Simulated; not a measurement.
# Ga4Te4, r2SCAN: a self-consistent calculation at fixed positions

Program: an electronic-structure code (development build), plane waves with its own PAW datasets. The cell is a known structure type with other elements put in, then strained and with its atoms displaced. It was generated, and needn't be a real material.

## Input

Lengths are in Å, energies in eV and positions fractional. Keys for the starting density, mixing and convergence are left out.

```yaml
crystal:
  lattice:
    - [4.003456, -0.132623, 0.02158]
    - [-2.116583, 3.572343, -0.014575]
    - [0.091614, -0.018556, 17.422379]
  atoms:
    - { symbol: Ga, position: [0.422129, 0.64765, 0.90535] }
    - { symbol: Ga, position: [0.697592, 0.357864, 0.394735] }
    - { symbol: Ga, position: [0.219455, 0.655824, 0.598156] }
    - { symbol: Ga, position: [0.674091, 0.332425, 0.109391] }
    - { symbol: Te, position: [0.362111, 0.66169, 0.18501] }
    - { symbol: Te, position: [0.678523, 0.26248, 0.677866] }
    - { symbol: Te, position: [0.381461, 0.6461, 0.322422] }
    - { symbol: Te, position: [0.616028, 0.309514, 0.815278] }
kpoints:
  mp_grid: { grid: [5, 5, 1], shift: [0.0, 0.5, 0.5] }
magnetization:
  spin_polarized: false
scf:
  occupations: { method: fermi_dirac }
  lower_state_search: "off"
hamiltonian:
  pseudopotentials: { kind: paw }
  xc: r2scan
basis:
  ecutwfc: 500
```

## Result

- Free energy: -43135.6963 eV per cell, -5391.9620 eV per atom (its zero depends on the PAW datasets)
- Energy extrapolated to zero smearing: -43135.6925 eV per cell
- Valence electrons: 116
- k-points at the start of the run: 13
- Spin: not polarised

Electrons near each atom are the smooth valence density's integral over a sphere (radii in Å: Ga 1.40, Te 1.40). The spheres may overlap, only waves up to 11 Å⁻¹ are summed, and the values aren't ionic charges.

| Atom | Electrons |
|---|---|
| Ga 1 | 11.82 |
| Ga 2 | 11.98 |
| Ga 3 | 12.06 |
| Ga 4 | 11.92 |
| Te 5 | 14.44 |
| Te 6 | 14.47 |
| Te 7 | 14.47 |
| Te 8 | 14.39 |

Long-wave Fourier components of the smooth valence density, as the integral over the cell of the density times exp(-iG·r), in electrons:

| h k l | d, Å | Re | Im |
|---|---|---|---|
| 0 0 1 | 17.422 | -1.33 | -1.39 |
| 0 0 2 | 8.711 | -24.3 | -0.25 |
| 0 0 3 | 5.807 | 0.84 | 1.57 |
| 0 0 4 | 4.355 | -42.6 | 1.66 |
| 1 -1 0 | 3.574 | -35.6 | 2.43 |
| 1 -1 1 | 3.508 | 25.0 | -2.71 |
| 0 1 0 | 3.500 | -39.1 | -3.26 |
| 1 -1 -1 | 3.494 | -4.45 | 8.27 |
| 0 0 5 | 3.484 | 3.08 | 6.53 |
| 0 1 -1 | 3.433 | -14.7 | -7.03 |
| 0 1 1 | 3.431 | 15.0 | 6.77 |
| 1 0 0 | 3.377 | -40.6 | 5.02 |
| 1 0 1 | 3.320 | -18.7 | 4.87 |
| 1 -1 2 | 3.318 | 2.59 | 13.6 |

This state isn't known to be the ground state.
